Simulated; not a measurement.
# PaNa3F8, r2SCAN: a self-consistent calculation at fixed positions

Program: an electronic-structure code (development build), plane waves with its own PAW datasets. The cell is strained, with displaced atoms. It was generated, and needn't be a real material.

## Input

Lengths are in Å, energies in eV and positions fractional. Keys for the starting density, mixing and convergence are left out.

```yaml
crystal:
  lattice:
    - [0.011106, 5.54133, 0.001972]
    - [5.545704, 0.011106, 0.003431]
    - [2.774985, 2.774252, -5.514305]
  atoms:
    - { symbol: Pa, position: [0.996859, 0.997313, 0.007047] }
    - { symbol: Na, position: [0.250723, 0.747367, 0.515051] }
    - { symbol: Na, position: [0.746141, 0.263928, 0.499562] }
    - { symbol: Na, position: [0.522822, 0.498626, 0.998571] }
    - { symbol: F, position: [0.351828, 0.356206, 0.759921] }
    - { symbol: F, position: [0.365294, 0.882139, 0.766347] }
    - { symbol: F, position: [0.89824, 0.899784, 0.753984] }
    - { symbol: F, position: [0.881206, 0.344337, 0.785818] }
    - { symbol: F, position: [0.671038, 0.120077, 0.229448] }
    - { symbol: F, position: [0.654868, 0.665986, 0.208767] }
    - { symbol: F, position: [0.118939, 0.661034, 0.226591] }
    - { symbol: F, position: [0.100874, 0.116583, 0.231814] }
kpoints:
  mp_grid: { grid: [4, 4, 3], shift: [0.0, 0.0, 0.0] }
magnetization:
  spin_polarized: false
scf:
  occupations: { method: tetrahedron }
  lower_state_search: "off"
hamiltonian:
  pseudopotentials: { kind: paw }
  xc: r2scan
basis:
  ecutwfc: 500
```

## Result

- Free energy: -24621.2510 eV per cell, -2051.7709 eV per atom (its zero depends on the PAW datasets)
- Valence electrons: 96
- k-points at the start of the run: 26
- Spin: not polarised

Electrons near each atom are the smooth valence density's integral over a sphere (radii in Å: Pa 1.40, Na 1.40, F 0.96). The spheres may overlap, only waves up to 11 Å⁻¹ are summed, and the values aren't ionic charges.

| Atom | Electrons |
|---|---|
| Pa 1 | 9.76 |
| Na 2 | 8.25 |
| Na 3 | 8.25 |
| Na 4 | 8.27 |
| F 5 | 6.74 |
| F 6 | 6.73 |
| F 7 | 6.75 |
| F 8 | 6.76 |
| F 9 | 6.78 |
| F 10 | 6.77 |
| F 11 | 6.76 |
| F 12 | 6.76 |

Long-wave Fourier components of the smooth valence density, as its integral over the cell times exp(-iG·r), in electrons:

| h k l | d, Å | Re | Im |
|---|---|---|---|
| 0 0 1 | 5.517 | 8.05 | 0.70 |
| 0 1 0 | 4.957 | 5.00 | 0.16 |
| 1 0 0 | 4.953 | 5.41 | 2.27 |
| 0 1 1 | 4.953 | 4.23 | -0.59 |
| 1 0 1 | 4.950 | 6.60 | 0.44 |
| 1 1 1 | 3.928 | 0.08 | -2.00 |
| 1 -1 0 | 3.912 | -0.04 | 0.62 |
| 1 1 0 | 3.202 | 28.0 | -1.07 |
| 1 1 2 | 3.198 | 24.9 | -3.13 |
| 1 -1 1 | 3.192 | 25.1 | -0.76 |
| 1 -1 -1 | 3.191 | 24.4 | 0.80 |
| 0 1 -1 | 3.067 | -4.87 | 0.88 |
| 1 0 -1 | 3.065 | -5.89 | 3.84 |
| 1 0 2 | 3.063 | -6.38 | 1.41 |

This state isn't known to be the ground state.
